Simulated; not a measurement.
# V2O8Tm2, PBE: a self-consistent calculation at fixed positions

Program: an electronic-structure code (development build), plane waves with its own PAW datasets. The cell is strained, with displaced atoms. It was generated, and needn't be a real material.

## Input

Lengths are in Å, energies in eV and positions fractional. Keys for the starting density, mixing and convergence are left out.

```yaml
crystal:
  lattice:
    - [-3.49160012, 3.44818646, 3.0749957]
    - [3.48371061, -3.42540021, 3.04036178]
    - [3.44326452, 3.3770646, -3.04926929]
  atoms:
    - { symbol: V, position: [0.48191489, 0.52183721, 0.02081025] }
    - { symbol: V, position: [0.267996, 0.74796145, 0.49826377] }
    - { symbol: O, position: [0.53902673, 0.37283743, 0.19660114] }
    - { symbol: O, position: [0.1096006, 0.41107163, 0.31245879] }
    - { symbol: O, position: [0.16347561, 0.36161549, 0.80827952] }
    - { symbol: O, position: [0.10192414, 0.80207795, 0.68567026] }
    - { symbol: O, position: [0.18700017, 0.90140254, 0.31493052] }
    - { symbol: O, position: [0.6514505, 0.45377267, 0.81701944] }
    - { symbol: O, position: [0.55734947, 0.88833917, 0.66860555] }
    - { symbol: O, position: [0.67532771, 0.8542827, 0.18839627] }
    - { symbol: Tm, position: [0.96737378, 0.97974917, 0.97861344] }
    - { symbol: Tm, position: [0.72931465, 0.23591894, 0.48177575] }
kpoints:
  mp_grid: { grid: [4, 4, 4], shift: [0.5, 0.5, 0.0] }
magnetization:
  spin_polarized: false
scf:
  occupations: { method: fermi_dirac, width: 0.0165 }
  lower_state_search: "off"
hamiltonian:
  pseudopotentials: { kind: paw }
  xc: pbe
basis:
  ecutwfc: 420
```

## Result

- Free energy: -36190.9714 eV per cell, -3015.9143 eV per atom (its zero depends on the PAW datasets)
- Energy extrapolated to zero smearing: -36190.9408 eV per cell
- Valence electrons: 120
- k-points at the start of the run: 32
- Spin: not polarised

Electrons near each atom are the smooth valence density's integral over a sphere (radii in Å: V 1.40, O 0.95, Tm 1.40). The spheres may overlap, only waves up to 11 Å⁻¹ are summed, and the values aren't ionic charges.

| Atom | Electrons |
|---|---|
| V 1 | 17.11 |
| V 2 | 17.76 |
| O 3 | 5.95 |
| O 4 | 5.89 |
| O 5 | 5.97 |
| O 6 | 5.75 |
| O 7 | 5.80 |
| O 8 | 5.67 |
| O 9 | 6.45 |
| O 10 | 6.02 |
| Tm 11 | 20.93 |
| Tm 12 | 20.91 |

Long-wave Fourier components of the smooth valence density, as its integral over the cell times exp(-iG·r), in electrons:

| h k l | d, Å | Re | Im |
|---|---|---|---|
| 1 -1 0 | 4.896 | 1.05 | 4.05 |
| 0 0 1 | 4.828 | -1.18 | -1.52 |
| 1 0 -1 | 4.590 | 6.26 | -4.51 |
| 0 1 0 | 4.579 | 6.54 | -1.14 |
| 1 0 0 | 4.571 | 2.31 | 7.26 |
| 0 1 -1 | 4.537 | 4.97 | 5.02 |
| 1 -1 -1 | 3.463 | 56.0 | 2.21 |
| 1 -1 1 | 3.412 | 56.7 | 3.75 |
| 1 1 -1 | 3.058 | -2.22 | 3.96 |
| 2 -1 -1 | 2.776 | -0.95 | -0.29 |
| 1 -2 0 | 2.763 | 1.64 | -6.04 |
| 2 -1 0 | 2.758 | 7.11 | -0.78 |
| 0 1 1 | 2.746 | -2.16 | 6.72 |
| 1 0 -2 | 2.743 | 1.55 | -2.22 |

This state isn't known to be the ground state.
